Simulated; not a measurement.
# Rb2O6N2, r2SCAN: a self-consistent calculation at fixed positions

Program: an electronic-structure code (development build), plane waves with its own PAW datasets. The cell is strained, with displaced atoms. It was generated, and needn't be a real material.

## Input

Lengths are in Å, energies in eV and positions fractional. Keys for the starting density, mixing and convergence are left out.

```yaml
crystal:
  lattice:
    - [5.578666, 0.067639, 0.136932]
    - [0.061838, 5.163089, -3.6e-05]
    - [0.115934, -3.3e-05, 4.781552]
  atoms:
    - { symbol: Rb, position: [0.997597, 0.502324, 0.603358] }
    - { symbol: Rb, position: [0.49769, 0.014167, 0.395397] }
    - { symbol: O, position: [0.996349, 0.004673, 0.251456] }
    - { symbol: O, position: [0.49683, 0.492367, 0.759198] }
    - { symbol: O, position: [0.187908, 0.006863, 0.872393] }
    - { symbol: O, position: [0.802421, 0.988119, 0.871537] }
    - { symbol: O, position: [0.695246, 0.510482, 0.122956] }
    - { symbol: O, position: [0.306232, 0.489055, 0.133321] }
    - { symbol: "N", position: [0.996841, 0.006027, 0.990044] }
    - { symbol: "N", position: [0.498678, 0.492203, 0.016581] }
kpoints:
  mp_grid: { grid: [3, 4, 4], shift: [0.0, 0.5, 0.0] }
magnetization:
  spin_polarized: false
scf:
  occupations: { method: fermi_dirac, width: 0.078 }
  lower_state_search: "off"
hamiltonian:
  pseudopotentials: { kind: paw }
  xc: r2scan
basis:
  ecutwfc: 500
```

## Result

- Free energy: -10731.2948 eV per cell, -1073.1295 eV per atom (its zero depends on the PAW datasets)
- Energy extrapolated to zero smearing: -10731.2948 eV per cell
- Valence electrons: 64
- k-points at the start of the run: 24
- Spin: not polarised

Electrons near each atom are the smooth valence density's integral over a sphere (radii in Å: Rb 1.40, O 0.95, N 1.02). The spheres may overlap, only waves up to 11 Å⁻¹ are summed, and the values aren't ionic charges.

| Atom | Electrons |
|---|---|
| Rb 1 | 7.49 |
| Rb 2 | 7.49 |
| O 3 | 6.04 |
| O 4 | 6.09 |
| O 5 | 6.18 |
| O 6 | 6.01 |
| O 7 | 6.05 |
| O 8 | 6.17 |
| N 9 | 7.05 |
| N 10 | 7.16 |

Long-wave Fourier components of the smooth valence density, as the integral over the cell of the density times exp(-iG·r), in electrons:

| h k l | d, Å | Re | Im |
|---|---|---|---|
| 1 0 0 | 5.572 | 0.11 | 0.25 |
| 0 1 0 | 5.162 | -0.02 | -1.12 |
| 0 0 1 | 4.777 | 12.7 | -0.20 |
| 1 1 0 | 3.833 | 11.9 | 0.98 |
| 1 -1 0 | 3.742 | 14.3 | -0.49 |
| 1 0 1 | 3.718 | -0.46 | 2.30 |
| 1 0 -1 | 3.542 | -0.09 | -1.44 |
| 0 1 -1 | 3.508 | 0.11 | 1.45 |
| 0 1 1 | 3.505 | -0.63 | -1.23 |
| 1 1 1 | 3.039 | 16.1 | -0.25 |
| 1 -1 1 | 2.995 | 17.7 | 0.21 |
| 1 1 -1 | 2.943 | 15.7 | -0.26 |
| 1 -1 -1 | 2.899 | 16.6 | 0.37 |
| 2 0 0 | 2.786 | 8.20 | 0.41 |

This state isn't known to be the ground state.
